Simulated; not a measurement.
# K2LiAlF6, a composed functional: a self-consistent calculation at fixed positions

Program: an electronic-structure code (development build), plane waves with its own PAW datasets. The cell matches entry 6000427 of the Crystallography Open Database, at 1.048 times its volume per atom.

## Input

Lengths are in Å, energies in eV and positions fractional. Keys for the starting density, mixing and convergence are left out.

```yaml
crystal:
  lattice:
    - [0.0, 3.982634, 3.982634]
    - [3.982634, 0.0, 3.982634]
    - [3.982634, 3.982634, 0.0]
  atoms:
    - { symbol: K, position: [0.25, 0.25, 0.25] }
    - { symbol: K, position: [0.75, 0.75, 0.75] }
    - { symbol: Li, position: [0.5, 0.5, 0.5] }
    - { symbol: Al, position: [0.0, 0.0, 0.0] }
    - { symbol: F, position: [0.7689, 0.2311, 0.2311] }
    - { symbol: F, position: [0.2311, 0.7689, 0.2311] }
    - { symbol: F, position: [0.2311, 0.7689, 0.7689] }
    - { symbol: F, position: [0.7689, 0.2311, 0.7689] }
    - { symbol: F, position: [0.2311, 0.2311, 0.7689] }
    - { symbol: F, position: [0.7689, 0.7689, 0.2311] }
kpoints:
  mp_grid: { grid: [2, 2, 2], shift: [0, 0, 0] }
magnetization:
  spin_polarized: false
scf:
  occupations: { method: fermi_dirac, width: 0.0283 }
hamiltonian:
  pseudopotentials: { kind: paw }
  xc:
    exchange: pbe
    correlation: pbe
    exx: { coeff: 0.263, omega: 0.268 }
basis:
  ecutwfc: 420
```

## Result

The hybrid ran on the mesh above. Its free energy and density were then corrected to a 4×4×4 mesh, by adding the change that a PBE run showed between the two meshes.

- Free energy: -8684.7596 eV per cell, -868.4760 eV per atom (its zero depends on the PAW datasets)
- Valence electrons: 66
- k-points at the start of the run: 3
- Spin: not polarised

Electrons near each atom are the smooth valence density's integral over a sphere (radii in Å: K 1.40, Li 1.40, Al 1.40, F 0.96). The spheres may overlap, only waves up to 11 Å⁻¹ are summed, and the values aren't ionic charges.

| Atom | Electrons |
|---|---|
| K 1 | 7.85 |
| K 2 | 7.85 |
| Li 3 | 2.85 |
| Al 4 | 4.22 |
| F 5 | 6.80 |
| F 6 | 6.80 |
| F 7 | 6.80 |
| F 8 | 6.80 |
| F 9 | 6.80 |
| F 10 | 6.80 |

Long-wave Fourier components of the smooth valence density, as its integral over the cell times exp(-iG·r), in electrons:

| h k l | d, Å | Re | Im |
|---|---|---|---|
| 0 1 0 | 4.599 | 3.60 | 0.00 |
| 1 0 0 | 4.599 | 3.60 | 0.00 |
| 0 0 1 | 4.599 | 3.60 | 0.00 |
| 1 1 1 | 4.599 | 3.60 | 0.00 |
| 1 1 0 | 3.983 | 3.31 | 0.00 |
| 0 1 1 | 3.983 | 3.31 | 0.00 |
| 1 0 1 | 3.983 | 3.31 | 0.00 |
| 0 1 -1 | 2.816 | 1.45 | 0.00 |
| 1 0 -1 | 2.816 | 1.45 | 0.00 |
| 1 -1 0 | 2.816 | 1.45 | 0.00 |
| 1 2 1 | 2.816 | 1.45 | 0.00 |
| 2 1 1 | 2.816 | 1.45 | 0.00 |
| 1 1 2 | 2.816 | 1.45 | 0.00 |
| 0 2 1 | 2.402 | -2.65 | 0.00 |

This state isn't known to be the ground state.
